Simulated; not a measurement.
# HfLi2F6, r2SCAN: a self-consistent calculation at fixed positions

Program: an electronic-structure code (development build), plane waves with its own PAW datasets. The cell is strained, with displaced atoms. It was generated, and needn't be a real material.

## Input

Lengths are in Å, energies in eV and positions fractional. Keys for the starting density, mixing and convergence are left out.

```yaml
crystal:
  lattice:
    - [2.55544, 4.299396, 0.019937]
    - [-2.509545, 4.272898, 0.060778]
    - [-0.038132, 0.043511, 4.489931]
  atoms:
    - { symbol: Hf, position: [0.986927, 0.01417, 0.014461] }
    - { symbol: Li, position: [0.340252, 0.328028, 0.507376] }
    - { symbol: Li, position: [0.670142, 0.668184, 0.497841] }
    - { symbol: F, position: [0.022471, 0.314344, 0.240384] }
    - { symbol: F, position: [0.667302, 0.001441, 0.238969] }
    - { symbol: F, position: [0.343916, 0.667517, 0.253011] }
    - { symbol: F, position: [0.681192, 0.332868, 0.719002] }
    - { symbol: F, position: [0.304728, 0.99447, 0.734108] }
    - { symbol: F, position: [0.013688, 0.684524, 0.736049] }
kpoints:
  mp_grid: { grid: [4, 4, 4], shift: [0.5, 0.0, 0.5] }
magnetization:
  spin_polarized: false
scf:
  occupations: { method: fermi_dirac }
  lower_state_search: "off"
hamiltonian:
  pseudopotentials: { kind: paw }
  xc: r2scan
basis:
  ecutwfc: 500
```

## Result

- Free energy: -21017.4777 eV per cell, -2335.2753 eV per atom (its zero depends on the PAW datasets)
- Energy extrapolated to zero smearing: -21017.4777 eV per cell
- Valence electrons: 74
- k-points at the start of the run: 32
- Spin: not polarised

Electrons near each atom are the smooth valence density's integral over a sphere (radii in Å: Hf 1.40, Li 1.40, F 0.96). The spheres may overlap, only waves up to 11 Å⁻¹ are summed, and the values aren't ionic charges.

| Atom | Electrons |
|---|---|
| Hf 1 | 24.63 |
| Li 2 | 3.47 |
| Li 3 | 3.52 |
| F 4 | 6.83 |
| F 5 | 6.83 |
| F 6 | 6.78 |
| F 7 | 6.79 |
| F 8 | 6.81 |
| F 9 | 6.79 |

Long-wave Fourier components of the smooth valence density, as its integral over the cell times exp(-iG·r), in electrons:

| h k l | d, Å | Re | Im |
|---|---|---|---|
| 0 0 1 | 4.489 | 14.7 | -1.89 |
| 1 0 0 | 4.381 | 19.5 | 0.30 |
| 0 1 0 | 4.340 | 19.8 | -1.66 |
| 1 1 0 | 4.285 | 20.7 | -1.04 |
| 0 1 1 | 3.158 | 19.1 | -3.14 |
| 1 0 -1 | 3.143 | 19.5 | 1.21 |
| 1 1 1 | 3.130 | 18.4 | 0.46 |
| 1 0 1 | 3.128 | 20.2 | 1.47 |
| 0 1 -1 | 3.083 | 20.6 | 0.15 |
| 1 1 -1 | 3.070 | 18.0 | -0.34 |
| 1 -1 0 | 2.532 | 5.46 | 2.98 |
| 2 1 0 | 2.500 | 3.10 | 1.46 |
| 1 2 0 | 2.477 | 3.33 | -0.81 |
| 0 0 2 | 2.244 | -9.68 | -7.01 |

This state isn't known to be the ground state.
